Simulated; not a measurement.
# TlLu3B, r2SCAN: a self-consistent calculation at fixed positions

Program: an electronic-structure code (development build), plane waves with its own PAW datasets. The cell is a known structure type with other elements put in, then strained and with its atoms displaced. It was generated, and needn't be a real material.

## Input

Lengths are in Å, energies in eV and positions fractional. Keys for the starting density, mixing and convergence are left out.

```yaml
crystal:
  lattice:
    - [4.594482, -0.000296, -0.000424]
    - [-0.000296, 4.594551, 0.000135]
    - [-0.000424, 0.000135, 4.596089]
  atoms:
    - { symbol: Tl, position: [0.962947, 0.014545, 0.997728] }
    - { symbol: Lu, position: [0.012817, 0.541011, 0.526616] }
    - { symbol: Lu, position: [0.532565, 0.025763, 0.538203] }
    - { symbol: Lu, position: [0.503732, 0.482645, 0.000193] }
    - { symbol: B, position: [0.525657, 0.560687, 0.520617] }
kpoints:
  mp_grid: { grid: [4, 4, 4], shift: [0.0, 0.0, 0.0] }
magnetization:
  spin_polarized: false
scf:
  occupations: { method: fermi_dirac, width: 0.087 }
  lower_state_search: "off"
hamiltonian:
  pseudopotentials: { kind: paw }
  xc: r2scan
basis:
  ecutwfc: 500
```

## Result

- Free energy: -55846.5475 eV per cell, -11169.3095 eV per atom (its zero depends on the PAW datasets)
- Energy extrapolated to zero smearing: -55846.5120 eV per cell
- Valence electrons: 91
- k-points at the start of the run: 36
- Spin: not polarised

Electrons near each atom are the smooth valence density's integral over a sphere (radii in Å: Tl 1.40, Lu 1.40, B 1.15). The spheres may overlap, only waves up to 11 Å⁻¹ are summed, and the values aren't ionic charges.

| Atom | Electrons |
|---|---|
| Tl 1 | 11.59 |
| Lu 2 | 23.16 |
| Lu 3 | 23.23 |
| Lu 4 | 23.16 |
| B 5 | 3.29 |

Long-wave Fourier components of the smooth valence density, as its integral over the cell times exp(-iG·r), in electrons:

| h k l | d, Å | Re | Im |
|---|---|---|---|
| 0 0 1 | 4.596 | -12.5 | 8.88 |
| 0 1 0 | 4.595 | -12.7 | -0.28 |
| 1 0 0 | 4.595 | -13.3 | 5.72 |
| 1 0 -1 | 3.250 | -8.72 | 1.09 |
| 0 1 1 | 3.249 | -8.94 | -3.79 |
| 0 1 -1 | 3.249 | -8.63 | -6.22 |
| 1 0 1 | 3.249 | -10.1 | -1.57 |
| 1 -1 0 | 3.249 | -8.93 | -1.96 |
| 1 1 0 | 3.249 | -6.81 | 14.0 |
| 1 -1 -1 | 2.653 | 50.8 | 7.78 |
| 1 1 -1 | 2.653 | 52.1 | -2.08 |
| 1 -1 1 | 2.653 | 51.3 | -4.53 |
| 1 1 1 | 2.653 | 47.8 | -13.7 |
| 0 0 2 | 2.298 | 46.0 | -11.5 |

This state isn't known to be the ground state.
